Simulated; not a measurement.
# O8Zn4Sr4, PBE: a self-consistent calculation at fixed positions

Program: an electronic-structure code (development build), plane waves with its own PAW datasets. The cell matches entry 1540012 of the Crystallography Open Database, at 1.011 times its volume per atom.

## Input

Lengths are in Å, energies in eV and positions fractional. Keys for the starting density, mixing and convergence are left out.

```yaml
crystal:
  lattice:
    - [3.361899, 0.0, 0.0]
    - [0.0, 5.860742, 0.0]
    - [0.0, 0.0, 11.410384]
  atoms:
    - { symbol: O, position: [0.25, 0.249, 0.461] }
    - { symbol: O, position: [0.75, 0.251, 0.961] }
    - { symbol: O, position: [0.75, 0.751, 0.539] }
    - { symbol: O, position: [0.25, 0.749, 0.039] }
    - { symbol: Zn, position: [0.25, 0.796, 0.631] }
    - { symbol: Zn, position: [0.75, 0.704, 0.131] }
    - { symbol: Zn, position: [0.75, 0.204, 0.369] }
    - { symbol: Zn, position: [0.25, 0.296, 0.869] }
    - { symbol: O, position: [0.25, 0.046, 0.745] }
    - { symbol: O, position: [0.75, 0.454, 0.245] }
    - { symbol: O, position: [0.75, 0.954, 0.255] }
    - { symbol: O, position: [0.25, 0.546, 0.755] }
    - { symbol: Sr, position: [0.25, 0.189, 0.131] }
    - { symbol: Sr, position: [0.75, 0.311, 0.631] }
    - { symbol: Sr, position: [0.75, 0.811, 0.869] }
    - { symbol: Sr, position: [0.25, 0.689, 0.369] }
kpoints:
  mp_grid: { grid: [5, 3, 2], shift: [0.5, 0.0, 0.0] }
magnetization:
  spin_polarized: false
scf:
  occupations: { method: fermi_dirac }
  lower_state_search: "off"
hamiltonian:
  pseudopotentials: { kind: paw }
  xc: pbe
basis:
  ecutwfc: 420
```

## Result

- Free energy: -32005.8640 eV per cell, -2000.3665 eV per atom (its zero depends on the PAW datasets)
- Energy extrapolated to zero smearing: -32005.8640 eV per cell
- Valence electrons: 136
- k-points at the start of the run: 12
- Spin: not polarised

Electrons near each atom are the smooth valence density's integral over a sphere (radii in Å: O 0.95, Zn 1.40, Sr 1.40). The spheres may overlap, only waves up to 11 Å⁻¹ are summed, and the values aren't ionic charges.

| Atom | Electrons |
|---|---|
| O 1 | 5.63 |
| O 2 | 5.63 |
| O 3 | 5.63 |
| O 4 | 5.63 |
| Zn 5 | 11.79 |
| Zn 6 | 11.79 |
| Zn 7 | 11.79 |
| Zn 8 | 11.79 |
| O 9 | 5.69 |
| O 10 | 5.69 |
| O 11 | 5.69 |
| O 12 | 5.69 |
| Sr 13 | 8.12 |
| Sr 14 | 8.12 |
| Sr 15 | 8.12 |
| Sr 16 | 8.12 |

Long-wave Fourier components of the smooth valence density, as its integral over the cell times exp(-iG·r), in electrons:

| h k l | d, Å | Re | Im |
|---|---|---|---|
| 0 0 2 | 5.705 | -8.18 | 0.00 |
| 0 1 1 | 5.213 | -1.37 | 0.00 |
| 0 1 -1 | 5.213 | -1.37 | 0.00 |
| 0 1 2 | 4.088 | 23.0 | 0.00 |
| 0 1 -2 | 4.088 | -23.0 | 0.00 |
| 1 0 1 | 3.225 | 25.1 | 0.00 |
| 1 0 -1 | 3.225 | -25.1 | 0.00 |
| 0 1 3 | 3.191 | 3.43 | 0.00 |
| 0 1 -3 | 3.191 | 3.43 | 0.00 |
| 0 2 0 | 2.930 | -43.6 | 0.00 |
| 0 0 4 | 2.853 | -22.3 | 0.00 |
| 0 2 1 | 2.838 | -12.3 | 0.00 |
| 0 2 -1 | 2.838 | 12.3 | 0.00 |
| 1 1 1 | 2.825 | -15.0 | 0.00 |

This state isn't known to be the ground state.
